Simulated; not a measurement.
# Th6Ga4, r2SCAN: a self-consistent calculation at fixed positions

Program: an electronic-structure code (development build), plane waves with its own PAW datasets. The cell is a known structure type with other elements put in, at an estimated volume, with no exact symmetry. It was generated, and needn't be a real material.

## Input

Lengths are in Å, energies in eV and positions fractional. Keys for the starting density, mixing and convergence are left out.

```yaml
crystal:
  lattice:
    - [7.81024109, -0.097921, 0.07294262]
    - [-0.097921, 7.93081588, 0.02492354]
    - [0.03851358, 0.01315945, 4.1507761]
  atoms:
    - { symbol: Th, position: [0.004421, 0.007898, 0.008098] }
    - { symbol: Th, position: [0.500782, 0.498747, 0.992029] }
    - { symbol: Ga, position: [0.382739, 0.879763, 0.99735] }
    - { symbol: Ga, position: [0.121249, 0.385276, 0.00257] }
    - { symbol: Ga, position: [0.620646, 0.1157, 0.981255] }
    - { symbol: Ga, position: [0.890844, 0.613878, 0.987303] }
    - { symbol: Th, position: [0.184532, 0.668862, 0.50109] }
    - { symbol: Th, position: [0.318097, 0.173604, 0.501575] }
    - { symbol: Th, position: [0.834861, 0.334747, 0.498969] }
    - { symbol: Th, position: [0.676232, 0.829813, 0.506964] }
kpoints:
  mp_grid: { grid: [3, 3, 4], shift: [0.0, 0.0, 0.5] }
magnetization:
  spin_polarized: false
scf:
  occupations: { method: fermi_dirac }
  lower_state_search: "off"
hamiltonian:
  pseudopotentials: { kind: paw }
  xc: r2scan
basis:
  ecutwfc: 500
```

## Result

- Free energy: -94632.7683 eV per cell, -9463.2768 eV per atom (its zero depends on the PAW datasets)
- Energy extrapolated to zero smearing: -94632.5776 eV per cell
- Valence electrons: 124
- k-points at the start of the run: 18
- Spin: not polarised

Electrons near each atom are the smooth valence density's integral over a sphere (radii in Å: Th 1.40, Ga 1.40). The spheres may overlap, only waves up to 11 Å⁻¹ are summed, and the values aren't ionic charges.

| Atom | Electrons |
|---|---|
| Th 1 | 8.62 |
| Th 2 | 8.61 |
| Ga 3 | 12.34 |
| Ga 4 | 12.40 |
| Ga 5 | 12.29 |
| Ga 6 | 12.32 |
| Th 7 | 8.60 |
| Th 8 | 8.60 |
| Th 9 | 8.60 |
| Th 10 | 8.58 |

Long-wave Fourier components of the smooth valence density, as its integral over the cell times exp(-iG·r), in electrons:

| h k l | d, Å | Re | Im |
|---|---|---|---|
| 0 1 0 | 7.929 | -0.93 | -0.36 |
| 1 0 0 | 7.807 | 0.83 | -1.46 |
| 1 -1 0 | 5.634 | -16.1 | 1.92 |
| 1 1 0 | 5.495 | -15.9 | -0.60 |
| 0 0 1 | 4.150 | 29.8 | 2.48 |
| 0 2 0 | 3.964 | 3.81 | -0.16 |
| 2 0 0 | 3.904 | 1.52 | -0.02 |
| 1 0 1 | 3.693 | -1.37 | -1.40 |
| 0 1 1 | 3.687 | -0.25 | 0.01 |
| 0 1 -1 | 3.667 | 0.14 | -0.24 |
| 1 0 -1 | 3.636 | 1.52 | 0.93 |
| 1 -2 0 | 3.571 | -10.2 | 1.76 |
| 2 -1 0 | 3.537 | 11.6 | -1.37 |
| 1 2 0 | 3.500 | 12.1 | -0.10 |

This state isn't known to be the ground state.
